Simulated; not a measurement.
# K2PtSe2, a composed functional: a self-consistent calculation at fixed positions

Program: an electronic-structure code (development build), plane waves with its own PAW datasets. The cell is a known structure type with other elements put in, at an estimated volume. It was generated, and needn't be a real material.

## Input

Lengths are in Å, energies in eV and positions fractional. Keys for the starting density, mixing and convergence are left out.

```yaml
crystal:
  lattice:
    - [0.0, 0.0, 3.64515]
    - [4.756972, -3.594382, 1.822575]
    - [4.756972, 3.594382, -1.822575]
  atoms:
    - { symbol: K, position: [0.5, 0.692, 0.692] }
    - { symbol: K, position: [0.5, 0.308, 0.308] }
    - { symbol: Pt, position: [0.0, 0.0, 0.0] }
    - { symbol: Se, position: [0.716, 0.784, 0.216] }
    - { symbol: Se, position: [0.284, 0.216, 0.784] }
kpoints:
  mp_grid: { grid: [6, 3, 3], shift: [0.0, 0.5, 0.5] }
magnetization:
  spin_polarized: false
scf:
  occupations: { method: fermi_dirac }
  lower_state_search: "off"
hamiltonian:
  pseudopotentials: { kind: paw }
  xc: { exchange: { rpw86: 0.42, pbe: 0.58 }, correlation: lyp }
basis:
  ecutwfc: 420
```

## Result

- Free energy: -26604.9736 eV per cell, -5320.9947 eV per atom (its zero depends on the PAW datasets)
- Energy extrapolated to zero smearing: -26604.9734 eV per cell
- Valence electrons: 68
- k-points at the start of the run: 20
- Spin: not polarised

Electrons near each atom are the smooth valence density's integral over a sphere (radii in Å: K 1.40, Pt 1.40, Se 1.40). The spheres may overlap, only waves up to 11 Å⁻¹ are summed, and the values aren't ionic charges.

| Atom | Electrons |
|---|---|
| K 1 | 7.87 |
| K 2 | 7.87 |
| Pt 3 | 17.29 |
| Se 4 | 15.33 |
| Se 5 | 15.33 |

Long-wave Fourier components of the smooth valence density, as its integral over the cell times exp(-iG·r), in electrons:

| h k l | d, Å | Re | Im |
|---|---|---|---|
| 0 0 1 | 5.736 | 16.3 | 0.00 |
| 0 1 0 | 5.736 | 16.3 | 0.00 |
| 0 1 1 | 4.757 | 31.5 | 0.00 |
| 0 1 -1 | 3.594 | 2.01 | 0.00 |
| 1 0 -1 | 3.404 | -7.61 | 0.00 |
| 1 1 0 | 3.404 | -7.61 | 0.00 |
| 1 0 0 | 3.251 | -3.86 | 0.00 |
| 1 1 -1 | 3.251 | -3.86 | 0.00 |
| 0 1 2 | 2.901 | 23.5 | 0.00 |
| 0 2 1 | 2.901 | 23.5 | 0.00 |
| 0 0 2 | 2.868 | -16.1 | 0.00 |
| 0 2 0 | 2.868 | -16.1 | 0.00 |
| 1 0 -2 | 2.684 | 12.3 | 0.00 |
| 1 1 1 | 2.684 | 12.3 | 0.00 |

This state isn't known to be the ground state.
